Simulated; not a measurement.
# GeAg2S4, r2SCAN: a self-consistent calculation at fixed positions

Program: an electronic-structure code (development build), plane waves with its own PAW datasets. The cell is a crystal's, with a point defect. It was generated, and needn't be a real material.

## Input

Lengths are in Å, energies in eV and positions fractional. Keys for the starting density, mixing and convergence are left out.

```yaml
crystal:
  lattice:
    - [-3.419413, 3.417851, 4.037139]
    - [3.421852, -3.41332, 4.035357]
    - [3.431569, 3.425476, -4.03328]
  atoms:
    - { symbol: Ge, position: [0.510913, 0.513863, 0.976002] }
    - { symbol: Ag, position: [0.729849, 0.186077, 0.459254] }
    - { symbol: Ag, position: [0.23858, 0.736664, 0.475885] }
    - { symbol: S, position: [0.471819, 0.520877, 0.326987] }
    - { symbol: S, position: [0.473131, 0.802118, 0.030818] }
    - { symbol: S, position: [0.146044, 0.150672, 0.583818] }
    - { symbol: S, position: [0.892946, 0.466141, 0.005396] }
kpoints:
  mp_grid: { grid: [4, 4, 4], shift: [0.5, 0.5, 0.0] }
magnetization:
  spin_polarized: false
scf:
  occupations: { method: fermi_dirac, width: 0.0278 }
  lower_state_search: "off"
hamiltonian:
  pseudopotentials: { kind: paw }
  xc: r2scan
basis:
  ecutwfc: 500
```

## Result

- Free energy: -23130.9850 eV per cell, -3304.4264 eV per atom (its zero depends on the PAW datasets)
- Energy extrapolated to zero smearing: -23130.9789 eV per cell
- Valence electrons: 76
- k-points at the start of the run: 32
- Spin: not polarised

Electrons near each atom are the smooth valence density's integral over a sphere (radii in Å: Ge 1.40, Ag 1.40, S 1.32). The spheres may overlap, only waves up to 11 Å⁻¹ are summed, and the values aren't ionic charges.

| Atom | Electrons |
|---|---|
| Ge 1 | 13.80 |
| Ag 2 | 17.96 |
| Ag 3 | 17.97 |
| S 4 | 5.23 |
| S 5 | 5.96 |
| S 6 | 5.22 |
| S 7 | 5.19 |

Long-wave Fourier components of the smooth valence density, as its integral over the cell times exp(-iG·r), in electrons:

| h k l | d, Å | Re | Im |
|---|---|---|---|
| 0 1 0 | 5.226 | -11.7 | 2.53 |
| 1 0 -1 | 5.223 | -14.6 | 2.13 |
| 1 0 0 | 5.223 | -15.4 | -1.62 |
| 0 1 -1 | 5.217 | -21.4 | 3.69 |
| 0 0 1 | 4.851 | -16.6 | -7.37 |
| 1 -1 0 | 4.834 | -16.9 | 8.16 |
| 1 1 -1 | 4.036 | -23.6 | -7.18 |
| 1 -1 -1 | 3.427 | 25.7 | -9.01 |
| 1 -1 1 | 3.422 | 30.2 | 3.54 |
| 1 1 0 | 3.105 | 33.3 | -0.47 |
| 1 1 -2 | 3.101 | 33.9 | -15.2 |
| 2 0 -1 | 3.099 | 35.3 | 5.75 |
| 0 2 -1 | 3.098 | 31.8 | 11.5 |
| 0 1 1 | 2.869 | -14.0 | 3.29 |

This state isn't known to be the ground state.
